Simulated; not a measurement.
# Ga4S4Te4, a composed functional: a self-consistent calculation at fixed positions

Program: an electronic-structure code (development build), plane waves with its own PAW datasets. The cell is a known structure type with other elements put in, at an estimated volume. It was generated, and needn't be a real material.

## Input

Lengths are in Å, energies in eV and positions fractional. Keys for the starting density, mixing and convergence are left out.

```yaml
crystal:
  lattice:
    - [5.70467, 0.0, 0.0]
    - [0.0, 14.101803, 0.0]
    - [0.0, 0.0, 3.979231]
  atoms:
    - { symbol: Ga, position: [0.0208, 0.3135, 0.0] }
    - { symbol: Ga, position: [0.9792, 0.6865, 0.0] }
    - { symbol: Ga, position: [0.5208, 0.1865, 0.5] }
    - { symbol: Ga, position: [0.4792, 0.8135, 0.5] }
    - { symbol: S, position: [0.2636, 0.428, 0.0] }
    - { symbol: S, position: [0.7364, 0.572, 0.0] }
    - { symbol: S, position: [0.7636, 0.072, 0.5] }
    - { symbol: S, position: [0.2364, 0.928, 0.5] }
    - { symbol: Te, position: [0.245, 0.1563, 0.0] }
    - { symbol: Te, position: [0.755, 0.8437, 0.0] }
    - { symbol: Te, position: [0.745, 0.3437, 0.5] }
    - { symbol: Te, position: [0.255, 0.6563, 0.5] }
kpoints:
  mp_grid: { grid: [3, 2, 5], shift: [0.0, 0.0, 0.0] }
magnetization:
  spin_polarized: false
scf:
  occupations: { method: fermi_dirac }
  lower_state_search: "off"
hamiltonian:
  pseudopotentials: { kind: paw }
  xc:
    exchange: { pbe: { weight: 1.0, kappa: 0.818, mu: 0.1437 } }
    correlation: pbesol
basis:
  ecutwfc: 420
```

## Result

- Free energy: -46252.8122 eV per cell, -3854.4010 eV per atom (its zero depends on the PAW datasets)
- Energy extrapolated to zero smearing: -46252.6243 eV per cell
- Valence electrons: 140
- k-points at the start of the run: 12
- Spin: not polarised

Electrons near each atom are the smooth valence density's integral over a sphere (radii in Å: Ga 1.40, S 1.32, Te 1.40). The spheres may overlap, only waves up to 11 Å⁻¹ are summed, and the values aren't ionic charges.

| Atom | Electrons |
|---|---|
| Ga 1 | 12.40 |
| Ga 2 | 12.40 |
| Ga 3 | 12.40 |
| Ga 4 | 12.40 |
| S 5 | 5.16 |
| S 6 | 5.16 |
| S 7 | 5.16 |
| S 8 | 5.16 |
| Te 9 | 14.18 |
| Te 10 | 14.18 |
| Te 11 | 14.18 |
| Te 12 | 14.18 |

Long-wave Fourier components of the smooth valence density, as its integral over the cell times exp(-iG·r), in electrons:

| h k l | d, Å | Re | Im |
|---|---|---|---|
| 0 2 0 | 7.051 | -42.1 | 0.00 |
| 1 1 0 | 5.288 | -15.0 | 0.00 |
| 1 -1 0 | 5.288 | -15.0 | 0.00 |
| 1 2 0 | 4.435 | -27.7 | 0.00 |
| 1 -2 0 | 4.435 | 27.7 | 0.00 |
| 0 1 1 | 3.830 | -3.76 | 0.00 |
| 0 1 -1 | 3.830 | -3.76 | 0.00 |
| 1 3 0 | 3.628 | 35.4 | 0.00 |
| 1 -3 0 | 3.628 | 35.4 | 0.00 |
| 0 4 0 | 3.526 | -34.0 | 0.00 |
| 1 0 1 | 3.264 | 37.9 | 0.00 |
| 1 0 -1 | 3.264 | 37.9 | 0.00 |
| 1 1 1 | 3.180 | -42.2 | 0.00 |
| 1 1 -1 | 3.180 | -42.2 | 0.00 |

This state isn't known to be the ground state.
